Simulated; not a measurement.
# F6PdCs2, r2SCAN: a self-consistent calculation at fixed positions

Program: an electronic-structure code (development build), plane waves with its own PAW datasets. The cell is strained, with displaced atoms. It was generated, and needn't be a real material.

## Input

Lengths are in Å, energies in eV and positions fractional. Keys for the starting density, mixing and convergence are left out.

```yaml
crystal:
  lattice:
    - [-0.07426, 4.382962, 4.253013]
    - [4.50863, -0.058587, 4.237339]
    - [4.52243, 4.381088, -0.072386]
  atoms:
    - { symbol: F, position: [0.775043, 0.215734, 0.202724] }
    - { symbol: F, position: [0.214289, 0.781126, 0.207799] }
    - { symbol: F, position: [0.205275, 0.79831, 0.788388] }
    - { symbol: F, position: [0.792326, 0.207569, 0.782795] }
    - { symbol: F, position: [0.206949, 0.226007, 0.785107] }
    - { symbol: F, position: [0.804427, 0.787089, 0.197772] }
    - { symbol: Pd, position: [0.985669, 0.002539, 0.00815] }
    - { symbol: Cs, position: [0.23584, 0.258176, 0.25046] }
    - { symbol: Cs, position: [0.742705, 0.755922, 0.741618] }
kpoints:
  mp_grid: { grid: [4, 4, 4], shift: [0.0, 0.0, 0.0] }
magnetization:
  spin_polarized: false
scf:
  occupations: { method: fermi_dirac }
  lower_state_search: "off"
hamiltonian:
  pseudopotentials: { kind: paw }
  xc: r2scan
basis:
  ecutwfc: 500
```

## Result

- Free energy: -23218.9942 eV per cell, -2579.8882 eV per atom (its zero depends on the PAW datasets)
- Energy extrapolated to zero smearing: -23218.9942 eV per cell
- Valence electrons: 78
- k-points at the start of the run: 36
- Spin: not polarised

Electrons near each atom are the smooth valence density's integral over a sphere (radii in Å: F 0.96, Pd 1.40, Cs 1.40). The spheres may overlap, only waves up to 11 Å⁻¹ are summed, and the values aren't ionic charges.

| Atom | Electrons |
|---|---|
| F 1 | 6.75 |
| F 2 | 6.73 |
| F 3 | 6.72 |
| F 4 | 6.75 |
| F 5 | 6.74 |
| F 6 | 6.88 |
| Pd 7 | 18.97 |
| Cs 8 | 6.70 |
| Cs 9 | 6.70 |

Long-wave Fourier components of the smooth valence density, as its integral over the cell times exp(-iG·r), in electrons:

| h k l | d, Å | Re | Im |
|---|---|---|---|
| 0 0 1 | 5.127 | 24.6 | -0.32 |
| 1 0 0 | 5.126 | 25.0 | 1.22 |
| 0 1 0 | 5.104 | 23.6 | -0.41 |
| 1 1 1 | 5.014 | 24.9 | 0.55 |
| 0 1 1 | 4.552 | 17.9 | 0.41 |
| 1 0 1 | 4.411 | 17.7 | 0.85 |
| 1 1 0 | 4.280 | 17.8 | 2.04 |
| 1 -1 0 | 3.189 | 9.62 | 1.57 |
| 1 0 -1 | 3.150 | 10.1 | 1.86 |
| 1 1 2 | 3.146 | 10.1 | -0.94 |
| 0 1 -1 | 3.092 | 9.09 | 0.05 |
| 1 2 1 | 3.087 | 9.39 | 1.62 |
| 2 1 1 | 3.052 | 9.17 | 3.51 |
| 1 -1 -1 | 2.743 | 9.45 | 0.65 |

This state isn't known to be the ground state.
